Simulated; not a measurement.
# Ir2Si2Sm, PBE +U with spin-orbit coupling: a self-consistent calculation at fixed positions

Program: an electronic-structure code (development build), plane waves with its own PAW datasets. The cell is a crystal's, with a point defect. It was generated, and needn't be a real material.

## Input

Lengths are in Å, energies in eV and positions fractional. Keys for the starting density, mixing and convergence are left out.

```yaml
crystal:
  lattice:
    - [-0.044358, 4.221274, 0.048109]
    - [4.081967, -0.044358, -0.001267]
    - [2.020366, 2.02916, -5.043279]
  atoms:
    - { symbol: Ir, position: [0.760502, 0.302299, 0.4905] }
    - { symbol: Si, position: [0.250852, 0.750795, 0.525355] }
    - { symbol: Ir, position: [0.399734, 0.362033, 0.249241] }
    - { symbol: Si, position: [0.631223, 0.603226, 0.782928] }
    - { symbol: Sm, position: [0.002139, 0.058403, 0.005642] }
kpoints:
  mp_grid: { grid: [5, 5, 4], shift: [0.5, 0.0, 0.5] }
magnetization:
  noncollinear: true
  spin_orbit: true
scf:
  occupations: { method: fermi_dirac, width: 0.0557 }
hamiltonian:
  pseudopotentials: { kind: paw_fr }
  xc: pbe
  hubbard:
    projectors: all-electron-ortho-atomic
    sites: [{ species: Ir, l: d, u_eff: 4.73 }]
basis:
  ecutwfc: 420
```

## Result

- Free energy: -33450.4232 eV per cell, -6690.0846 eV per atom (its zero depends on the PAW datasets)
- Energy extrapolated to zero smearing: -33450.3663 eV per cell
- Valence electrons: 58
- k-points at the start of the run: 50
- Spin: spinor wavefunctions, with every site's spin moment under 0.01 μB

Electrons near each atom are the smooth valence density's integral over a sphere (radii in Å: Ir 1.40, Si 1.40, Sm 1.40). The spheres may overlap, only waves up to 11 Å⁻¹ are summed, and the values aren't ionic charges.

| Atom | Electrons |
|---|---|
| Ir 1 | 16.35 |
| Si 2 | 3.55 |
| Ir 3 | 16.52 |
| Si 4 | 3.79 |
| Sm 5 | 13.70 |

Eigenvalues of the Hubbard occupation matrices (spin and orbital together):

- Ir 1 5d: 0.68 0.68 0.78 0.78 0.82 0.82 0.88 0.88 0.91 0.91
- Ir 3 5d: 0.73 0.73 0.79 0.79 0.81 0.81 0.86 0.86 0.90 0.90

Long-wave Fourier components of the smooth valence density, as its integral over the cell times exp(-iG·r), in electrons:

| h k l | d, Å | Re | Im |
|---|---|---|---|
| 0 0 1 | 5.066 | -3.40 | -12.4 |
| 1 0 0 | 3.928 | 0.28 | 4.45 |
| 1 0 1 | 3.864 | 1.97 | -2.05 |
| 0 1 1 | 3.786 | 1.96 | 12.4 |
| 0 1 0 | 3.785 | -3.36 | -21.6 |
| 1 -1 0 | 2.965 | 8.00 | -2.18 |
| 1 1 1 | 2.903 | 8.12 | -0.72 |
| 1 0 -1 | 2.667 | 12.0 | -14.5 |
| 1 0 2 | 2.607 | 13.9 | 11.9 |
| 0 1 2 | 2.602 | 10.8 | -4.86 |
| 0 1 -1 | 2.602 | 17.0 | -0.10 |
| 1 -1 -1 | 2.578 | 17.7 | 12.2 |
| 1 -1 1 | 2.541 | 13.5 | -2.75 |
| 1 1 0 | 2.536 | 15.5 | 1.85 |

A later search on this cell and these settings reached a lower state, so the state above isn't the ground state. An open f shell has many self-consistent states, and a run often ends in a higher one.
